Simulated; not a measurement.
# O4Cu4Cs4, PBE +U: a self-consistent calculation at fixed positions

Program: an electronic-structure code (development build), plane waves with its own PAW datasets. The cell matches entry 1536958 of the Crystallography Open Database, at 1.047 times its volume per atom.

## Input

Lengths are in Å, energies in eV and positions fractional. Keys for the starting density, mixing and convergence are left out.

```yaml
crystal:
  lattice:
    - [2.99499128, 5.19795233, -5.16444335]
    - [2.99499128, -5.19795233, 0.0]
    - [2.99499128, 5.19795233, 5.16444335]
  atoms:
    - { symbol: O, position: [0.31195, 0.1261, 0.56195] }
    - { symbol: O, position: [0.81195, 0.1261, 0.06195] }
    - { symbol: O, position: [0.18805, 0.8739, 0.93805] }
    - { symbol: O, position: [0.68805, 0.8739, 0.43805] }
    - { symbol: Cu, position: [0.0, 0.0, 0.0] }
    - { symbol: Cu, position: [0.5, 0.0, 0.5] }
    - { symbol: Cu, position: [0.25, 0.0, 0.75] }
    - { symbol: Cu, position: [0.75, 0.0, 0.25] }
    - { symbol: Cs, position: [0.03925, 0.6715, 0.28925] }
    - { symbol: Cs, position: [0.53925, 0.6715, 0.78925] }
    - { symbol: Cs, position: [0.46075, 0.3285, 0.21075] }
    - { symbol: Cs, position: [0.96075, 0.3285, 0.71075] }
kpoints:
  mp_grid: { grid: [3, 4, 3], shift: [0.0, 0.5, 0.0] }
magnetization:
  spin_polarized: true
scf:
  occupations: { method: gaussian, width: 0.0828 }
hamiltonian:
  pseudopotentials: { kind: paw }
  xc: pbe
  hubbard:
    projectors: all-electron-ortho-atomic
    sites: [{ species: Cu, l: d, u_eff: 1.3 }]
basis:
  ecutwfc: 420
```

## Result

- Free energy: -51454.3103 eV per cell, -4287.8592 eV per atom (its zero depends on the PAW datasets)
- Energy extrapolated to zero smearing: -51454.3103 eV per cell
- Valence electrons: 136
- k-points at the start of the run: 12
- Spin: collinear, with every site's spin moment under 0.01 μB

Electrons near each atom are the smooth valence density's integral over a sphere (radii in Å: O 0.95, Cu 1.40, Cs 1.40). The spheres may overlap, only waves up to 11 Å⁻¹ are summed, and the values aren't ionic charges.

| Atom | Electrons |
|---|---|
| O 1 | 5.62 |
| O 2 | 5.62 |
| O 3 | 5.62 |
| O 4 | 5.62 |
| Cu 5 | 19.10 |
| Cu 6 | 19.10 |
| Cu 7 | 19.10 |
| Cu 8 | 19.10 |
| Cs 9 | 6.71 |
| Cs 10 | 6.71 |
| Cs 11 | 6.71 |
| Cs 12 | 6.71 |

Long-wave Fourier components of the smooth valence density, as its integral over the cell times exp(-iG·r), in electrons:

| h k l | d, Å | Re | Im |
|---|---|---|---|
| 1 -1 1 | 5.198 | 55.1 | 0.00 |
| 0 1 0 | 5.190 | 73.4 | 0.00 |
| 1 0 1 | 5.190 | 73.4 | 0.00 |
| 0 1 -2 | 3.664 | 34.3 | 0.00 |
| 2 -1 0 | 3.664 | -34.3 | 0.00 |
| 1 1 -1 | 3.661 | -0.42 | 0.00 |
| 1 -1 -1 | 3.661 | 0.42 | 0.00 |
| 2 0 0 | 3.661 | 0.42 | 0.00 |
| 0 0 2 | 3.661 | -0.42 | 0.00 |
| 1 -2 1 | 2.999 | 56.9 | 0.00 |
| 2 -1 2 | 2.999 | 56.9 | 0.00 |
| 1 1 1 | 2.995 | 87.7 | 0.00 |
| 2 -2 2 | 2.599 | 34.7 | 0.00 |
| 0 2 0 | 2.595 | 48.9 | 0.00 |

This state isn't known to be the ground state.
